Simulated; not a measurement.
# SbBa2O6Nd, r2SCAN: a self-consistent calculation at fixed positions

Program: an electronic-structure code (development build), plane waves with its own PAW datasets. The cell is a slab in vacuum. It was generated, and needn't be a real material.

## Input

Lengths are in Å, energies in eV and positions fractional. Keys for the starting density, mixing and convergence are left out.

```yaml
crystal:
  lattice:
    - [5.989556, 0.0, 0.0]
    - [-0.056244, -8.477594, 0.0]
    - [0.0, 0.0, 12.005109]
  atoms:
    - { symbol: Sb, position: [0.383572, 0.386188, 0.187661] }
    - { symbol: Ba, position: [0.88906, 0.635059, 0.18426] }
    - { symbol: Ba, position: [0.879964, 0.142972, 0.187664] }
    - { symbol: O, position: [0.617856, 0.389104, 0.076515] }
    - { symbol: O, position: [0.129044, 0.890947, 0.059818] }
    - { symbol: O, position: [0.651068, 0.881866, 0.058421] }
    - { symbol: O, position: [0.143578, 0.379636, 0.072335] }
    - { symbol: O, position: [0.385025, 0.619249, 0.189055] }
    - { symbol: O, position: [0.375972, 0.14735, 0.192218] }
    - { symbol: Nd, position: [0.38251, 0.882269, 0.190508] }
kpoints:
  mp_grid: { grid: [3, 2, 1], shift: [0.5, 0.5, 0.0] }
magnetization:
  spin_polarized: false
scf:
  occupations: { method: fermi_dirac, width: 0.0262 }
  lower_state_search: standard
hamiltonian:
  pseudopotentials: { kind: paw }
  xc: r2scan
basis:
  ecutwfc: 500
```

## Result

- Free energy: -29182.4338 eV per cell, -2918.2434 eV per atom (its zero depends on the PAW datasets)
- Energy extrapolated to zero smearing: -29182.4096 eV per cell
- Valence electrons: 85
- k-points at the start of the run: 3
- Spin: not polarised

Electrons near each atom are the smooth valence density's integral over a sphere (radii in Å: Sb 1.40, Ba 1.40, O 0.95, Nd 1.40). The spheres may overlap, only waves up to 11 Å⁻¹ are summed, and the values aren't ionic charges.

| Atom | Electrons |
|---|---|
| Sb 1 | 13.67 |
| Ba 2 | 7.30 |
| Ba 3 | 7.30 |
| O 4 | 5.59 |
| O 5 | 5.45 |
| O 6 | 5.43 |
| O 7 | 5.55 |
| O 8 | 5.69 |
| O 9 | 5.66 |
| Nd 10 | 11.73 |

Long-wave Fourier components of the smooth valence density, as its integral over the cell times exp(-iG·r), in electrons:

| h k l | d, Å | Re | Im |
|---|---|---|---|
| 0 0 1 | 12.005 | 44.2 | -62.6 |
| 0 1 0 | 8.478 | -2.35 | -1.89 |
| 0 1 1 | 6.925 | -3.09 | 2.64 |
| 0 1 -1 | 6.925 | 1.79 | -3.19 |
| 0 0 2 | 6.003 | -20.0 | -51.8 |
| 1 0 0 | 5.989 | -15.6 | -14.6 |
| 1 0 1 | 5.359 | -18.6 | 9.35 |
| 1 0 -1 | 5.359 | 8.00 | -19.4 |
| 1 -1 0 | 4.907 | 4.72 | 0.23 |
| 0 1 2 | 4.899 | 0.62 | 5.35 |
| 0 1 -2 | 4.899 | 4.66 | -0.54 |
| 1 1 0 | 4.877 | 0.69 | 3.43 |
| 1 -1 1 | 4.542 | 3.05 | -3.01 |
| 1 -1 -1 | 4.542 | 2.98 | 3.32 |

This state isn't known to be the ground state.
